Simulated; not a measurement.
# Na8Cl8, PBE: a self-consistent calculation at fixed positions

Program: an electronic-structure code (development build), plane waves with its own PAW datasets. The cell is strained, with displaced atoms. It was generated, and needn't be a real material.

## Input

Lengths are in Å, energies in eV and positions fractional. Keys for the starting density, mixing and convergence are left out.

```yaml
crystal:
  lattice:
    - [-3.018884, 5.862086, 2.743302]
    - [6.008778, -0.102836, 5.663285]
    - [5.812116, 5.702347, 0.093826]
  atoms:
    - { symbol: Na, position: [0.015898, 0.015949, 0.001935] }
    - { symbol: Na, position: [0.985084, 0.011517, 0.47767] }
    - { symbol: Na, position: [0.009419, 0.481905, 0.999971] }
    - { symbol: Na, position: [0.944599, 0.501913, 0.516515] }
    - { symbol: Na, position: [0.53539, 0.737644, 0.985322] }
    - { symbol: Na, position: [0.512457, 0.707214, 0.487426] }
    - { symbol: Na, position: [0.511749, 0.220263, 0.010407] }
    - { symbol: Na, position: [0.485555, 0.227651, 0.543433] }
    - { symbol: Cl, position: [0.270413, 0.428783, 0.238213] }
    - { symbol: Cl, position: [0.210073, 0.353725, 0.803841] }
    - { symbol: Cl, position: [0.262115, 0.893844, 0.271026] }
    - { symbol: Cl, position: [0.267178, 0.872616, 0.814457] }
    - { symbol: Cl, position: [0.679778, 0.096712, 0.262842] }
    - { symbol: Cl, position: [0.77297, 0.141556, 0.780726] }
    - { symbol: Cl, position: [0.734784, 0.619504, 0.246959] }
    - { symbol: Cl, position: [0.715116, 0.636859, 0.777613] }
kpoints:
  mp_grid: { grid: [3, 3, 3], shift: [0.0, 0.0, 0.5] }
magnetization:
  spin_polarized: false
scf:
  occupations: { method: fermi_dirac }
  lower_state_search: "off"
hamiltonian:
  pseudopotentials: { kind: paw }
  xc: pbe
basis:
  ecutwfc: 420
```

## Result

- Free energy: -20554.4560 eV per cell, -1284.6535 eV per atom (its zero depends on the PAW datasets)
- Energy extrapolated to zero smearing: -20554.4560 eV per cell
- Valence electrons: 128
- k-points at the start of the run: 14
- Spin: not polarised

Electrons near each atom are the smooth valence density's integral over a sphere (radii in Å: Na 1.40, Cl 1.28). The spheres may overlap, only waves up to 11 Å⁻¹ are summed, and the values aren't ionic charges.

| Atom | Electrons |
|---|---|
| Na 1 | 8.33 |
| Na 2 | 8.15 |
| Na 3 | 8.23 |
| Na 4 | 8.23 |
| Na 5 | 8.48 |
| Na 6 | 8.27 |
| Na 7 | 8.39 |
| Na 8 | 8.21 |
| Cl 9 | 6.23 |
| Cl 10 | 6.27 |
| Cl 11 | 6.24 |
| Cl 12 | 6.24 |
| Cl 13 | 6.25 |
| Cl 14 | 6.26 |
| Cl 15 | 6.25 |
| Cl 16 | 6.26 |

Long-wave Fourier components of the smooth valence density, as its integral over the cell times exp(-iG·r), in electrons:

| h k l | d, Å | Re | Im |
|---|---|---|---|
| 0 1 1 | 7.074 | 4.92 | -2.82 |
| 0 1 0 | 6.852 | 0.15 | -1.04 |
| 1 0 0 | 6.658 | -4.49 | 3.87 |
| 0 0 1 | 6.501 | 6.52 | 0.35 |
| 1 0 1 | 5.805 | -0.35 | -1.80 |
| 1 -1 0 | 5.482 | 1.78 | 1.53 |
| 1 1 1 | 5.229 | 1.48 | -1.52 |
| 1 -1 -1 | 4.540 | -0.73 | 4.03 |
| 1 1 0 | 4.286 | -3.10 | -6.11 |
| 0 2 1 | 4.120 | -2.40 | -6.50 |
| 1 0 -1 | 3.991 | 1.73 | -5.75 |
| 1 -1 1 | 3.911 | -1.96 | 3.27 |
| 0 1 2 | 3.893 | -7.45 | 3.35 |
| 1 1 2 | 3.891 | 8.68 | 1.37 |

This state isn't known to be the ground state.
